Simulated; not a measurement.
# Ge6Ta3, a composed functional: a self-consistent calculation at fixed positions

Program: an electronic-structure code (development build), plane waves with its own PAW datasets. The cell is a crystal's, with a point defect. It was generated, and needn't be a real material.

## Input

Lengths are in Å, energies in eV and positions fractional. Keys for the starting density, mixing and convergence are left out.

```yaml
crystal:
  lattice:
    - [2.406714, 4.313027, -0.028786]
    - [-2.435514, 4.329655, -0.124131]
    - [0.147114, -0.136224, 7.301843]
  atoms:
    - { symbol: Ge, position: [0.489006, 0.496408, 0.501019] }
    - { symbol: Ta, position: [0.50702, 0.994318, 0.831146] }
    - { symbol: Ta, position: [0.01367, 0.490709, 0.160377] }
    - { symbol: Ge, position: [0.14312, 0.119758, 0.472364] }
    - { symbol: Ge, position: [0.85385, 0.258931, 0.813088] }
    - { symbol: Ge, position: [0.694866, 0.106459, 0.181807] }
    - { symbol: Ta, position: [0.814646, 0.837725, 0.510403] }
    - { symbol: Ge, position: [0.170613, 0.658391, 0.792078] }
    - { symbol: Ge, position: [0.333577, 0.826276, 0.157487] }
kpoints:
  mp_grid: { grid: [3, 3, 2], shift: [0, 0, 0] }
magnetization:
  spin_polarized: false
scf:
  occupations: { method: fermi_dirac }
hamiltonian:
  pseudopotentials: { kind: paw }
  xc:
    exchange: pbe
    correlation: pbe
    exx: [{ coeff: 0.293, omega: 0.564 }, { coeff: 0.094 }]
basis:
  ecutwfc: 420
```

## Result

The hybrid ran on the mesh above. Its free energy and density were then corrected to a 4×4×3 mesh, by adding the change that a PBE run showed between the two meshes.

- Free energy: -55569.3173 eV per cell, -6174.3686 eV per atom (its zero depends on the PAW datasets)
- Valence electrons: 123
- k-points at the start of the run: 10
- Spin: not polarised

Electrons near each atom are the smooth valence density's integral over a sphere (radii in Å: Ge 1.40, Ta 1.40). The spheres may overlap, only waves up to 11 Å⁻¹ are summed, and the values aren't ionic charges.

| Atom | Electrons |
|---|---|
| Ge 1 | 13.07 |
| Ta 2 | 11.17 |
| Ta 3 | 11.05 |
| Ge 4 | 13.18 |
| Ge 5 | 13.05 |
| Ge 6 | 13.15 |
| Ta 7 | 11.36 |
| Ge 8 | 13.26 |
| Ge 9 | 13.03 |

Long-wave Fourier components of the smooth valence density, as its integral over the cell times exp(-iG·r), in electrons:

| h k l | d, Å | Re | Im |
|---|---|---|---|
| 0 0 1 | 7.294 | -4.55 | 0.76 |
| 1 1 0 | 4.319 | 10.8 | 1.35 |
| 0 1 0 | 4.232 | 9.08 | 0.73 |
| 1 0 0 | 4.212 | 2.06 | -1.85 |
| 1 1 -1 | 3.777 | -1.22 | -2.12 |
| 0 1 -1 | 3.747 | 2.12 | 6.33 |
| 1 0 1 | 3.674 | 0.50 | 5.27 |
| 1 1 1 | 3.659 | -7.43 | 6.35 |
| 0 0 2 | 3.647 | -6.91 | -2.82 |
| 1 0 -1 | 3.621 | 0.73 | -2.59 |
| 0 1 1 | 3.580 | 3.57 | -4.19 |
| 1 1 -2 | 2.837 | -5.35 | -9.51 |
| 0 1 -2 | 2.837 | -10.4 | -0.99 |
| 1 0 2 | 2.780 | -4.22 | 1.70 |

This state isn't known to be the ground state.
